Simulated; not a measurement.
# Bi2Lu2K4, a composed functional: a self-consistent calculation at fixed positions

Program: an electronic-structure code (development build), plane waves with its own PAW datasets. The cell is a known structure type with other elements put in, at an estimated volume. It was generated, and needn't be a real material.

## Input

Lengths are in Å, energies in eV and positions fractional. Keys for the starting density, mixing and convergence are left out.

```yaml
crystal:
  lattice:
    - [5.292564, 4.199971, 0.0]
    - [5.292564, -4.199971, 0.0]
    - [0.0, 0.0, -6.345063]
  atoms:
    - { symbol: Bi, position: [0.2302, 0.7698, 0.75] }
    - { symbol: Bi, position: [0.7698, 0.2302, 0.25] }
    - { symbol: Lu, position: [0.496, 0.496, 0.0] }
    - { symbol: Lu, position: [0.504, 0.504, 0.5] }
    - { symbol: K, position: [0.678, 0.976, 0.737] }
    - { symbol: K, position: [0.322, 0.024, 0.237] }
    - { symbol: K, position: [0.976, 0.678, 0.263] }
    - { symbol: K, position: [0.024, 0.322, 0.763] }
kpoints:
  mp_grid: { grid: [3, 3, 3], shift: [0.5, 0.5, 0.5] }
magnetization:
  spin_polarized: false
scf:
  occupations: { method: fermi_dirac, width: 0.0884 }
  lower_state_search: "off"
hamiltonian:
  pseudopotentials: { kind: paw }
  xc:
    exchange: { pbe: { weight: 1.0, kappa: 0.686, mu: 0.1193 } }
    correlation: pbesol
basis:
  ecutwfc: 420
```

## Result

- Free energy: -59731.1999 eV per cell, -7466.4000 eV per atom (its zero depends on the PAW datasets)
- Energy extrapolated to zero smearing: -59731.1345 eV per cell
- Valence electrons: 116
- k-points at the start of the run: 8
- Spin: not polarised

Electrons near each atom are the smooth valence density's integral over a sphere (radii in Å: Bi 1.40, Lu 1.40, K 1.40). The spheres may overlap, only waves up to 11 Å⁻¹ are summed, and the values aren't ionic charges.

| Atom | Electrons |
|---|---|
| Bi 1 | 13.12 |
| Bi 2 | 13.12 |
| Lu 3 | 23.02 |
| Lu 4 | 23.02 |
| K 5 | 7.86 |
| K 6 | 7.86 |
| K 7 | 7.86 |
| K 8 | 7.86 |

Long-wave Fourier components of the smooth valence density, as its integral over the cell times exp(-iG·r), in electrons:

| h k l | d, Å | Re | Im |
|---|---|---|---|
| 0 1 0 | 6.580 | -33.7 | 0.00 |
| 1 0 0 | 6.580 | -33.7 | 0.00 |
| 1 1 0 | 5.293 | 51.4 | 0.00 |
| 0 1 1 | 4.567 | -12.4 | -2.17 |
| 0 1 -1 | 4.567 | 12.4 | -2.17 |
| 1 0 1 | 4.567 | 12.4 | -2.17 |
| 1 0 -1 | 4.567 | -12.4 | -2.17 |
| 1 -1 0 | 4.200 | 12.0 | 0.00 |
| 1 1 1 | 4.064 | 0.00 | 0.30 |
| 1 1 -1 | 4.064 | 0.00 | 0.30 |
| 1 -1 1 | 3.502 | -17.2 | 0.00 |
| 1 -1 -1 | 3.502 | 17.2 | 0.00 |
| 0 2 0 | 3.290 | 22.9 | 0.00 |
| 2 0 0 | 3.290 | 22.9 | 0.00 |

This state isn't known to be the ground state.
